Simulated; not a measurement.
# Sc2Te4K4, r2SCAN: a self-consistent calculation at fixed positions

Program: an electronic-structure code (development build), plane waves with its own PAW datasets. The cell is a known structure type with other elements put in, at an estimated volume. It was generated, and needn't be a real material.

## Input

Lengths are in Å, energies in eV and positions fractional. Keys for the starting density, mixing and convergence are left out.

```yaml
crystal:
  lattice:
    - [0.0, 0.0, 6.558518]
    - [7.357768, 0.0, 0.0]
    - [3.678884, 6.706055, -3.279259]
  atoms:
    - { symbol: Sc, position: [0.25, 0.0, 0.0] }
    - { symbol: Sc, position: [0.75, 0.0, 0.0] }
    - { symbol: Te, position: [0.8965, 0.2988, 0.793] }
    - { symbol: Te, position: [0.1035, 0.7012, 0.207] }
    - { symbol: Te, position: [0.6035, 0.0918, 0.207] }
    - { symbol: Te, position: [0.3965, 0.9082, 0.793] }
    - { symbol: K, position: [0.1478, 0.1972, 0.2956] }
    - { symbol: K, position: [0.8522, 0.8028, 0.7044] }
    - { symbol: K, position: [0.3522, 0.4928, 0.7044] }
    - { symbol: K, position: [0.6478, 0.5072, 0.2956] }
kpoints:
  mp_grid: { grid: [3, 3, 3], shift: [0.0, 0.0, 0.0] }
magnetization:
  spin_polarized: false
scf:
  occupations: { method: fermi_dirac }
  lower_state_search: "off"
hamiltonian:
  pseudopotentials: { kind: paw }
  xc: r2scan
basis:
  ecutwfc: 500
```

## Result

- Free energy: -38440.1677 eV per cell, -3844.0168 eV per atom (its zero depends on the PAW datasets)
- Energy extrapolated to zero smearing: -38440.0539 eV per cell
- Valence electrons: 122
- k-points at the start of the run: 8
- Spin: not polarised

Electrons near each atom are the smooth valence density's integral over a sphere (radii in Å: Sc 1.40, Te 1.40, K 1.40). The spheres may overlap, only waves up to 11 Å⁻¹ are summed, and the values aren't ionic charges.

| Atom | Electrons |
|---|---|
| Sc 1 | 10.01 |
| Sc 2 | 10.01 |
| Te 3 | 14.39 |
| Te 4 | 14.39 |
| Te 5 | 14.39 |
| Te 6 | 14.39 |
| K 7 | 7.86 |
| K 8 | 7.86 |
| K 9 | 7.86 |
| K 10 | 7.86 |

Long-wave Fourier components of the smooth valence density, as its integral over the cell times exp(-iG·r), in electrons:

| h k l | d, Å | Re | Im |
|---|---|---|---|
| 0 0 1 | 6.706 | 25.8 | 0.00 |
| 0 1 0 | 6.451 | 24.0 | 0.00 |
| 0 1 1 | 6.451 | 24.0 | 0.00 |
| 1 1 1 | 3.954 | 22.6 | 0.00 |
| 1 1 -1 | 3.954 | -22.6 | 0.00 |
| 1 -1 0 | 3.954 | -22.6 | 0.00 |
| 1 -1 -2 | 3.954 | 22.6 | 0.00 |
| 0 1 2 | 3.821 | 22.2 | 0.00 |
| 0 1 -1 | 3.821 | 22.2 | 0.00 |
| 0 2 1 | 3.679 | -28.3 | 0.00 |
| 0 0 2 | 3.353 | -40.1 | 0.00 |
| 2 0 -1 | 3.279 | 48.9 | 0.00 |
| 0 2 0 | 3.225 | 7.48 | 0.00 |
| 0 2 2 | 3.225 | 7.48 | 0.00 |

This state isn't known to be the ground state.
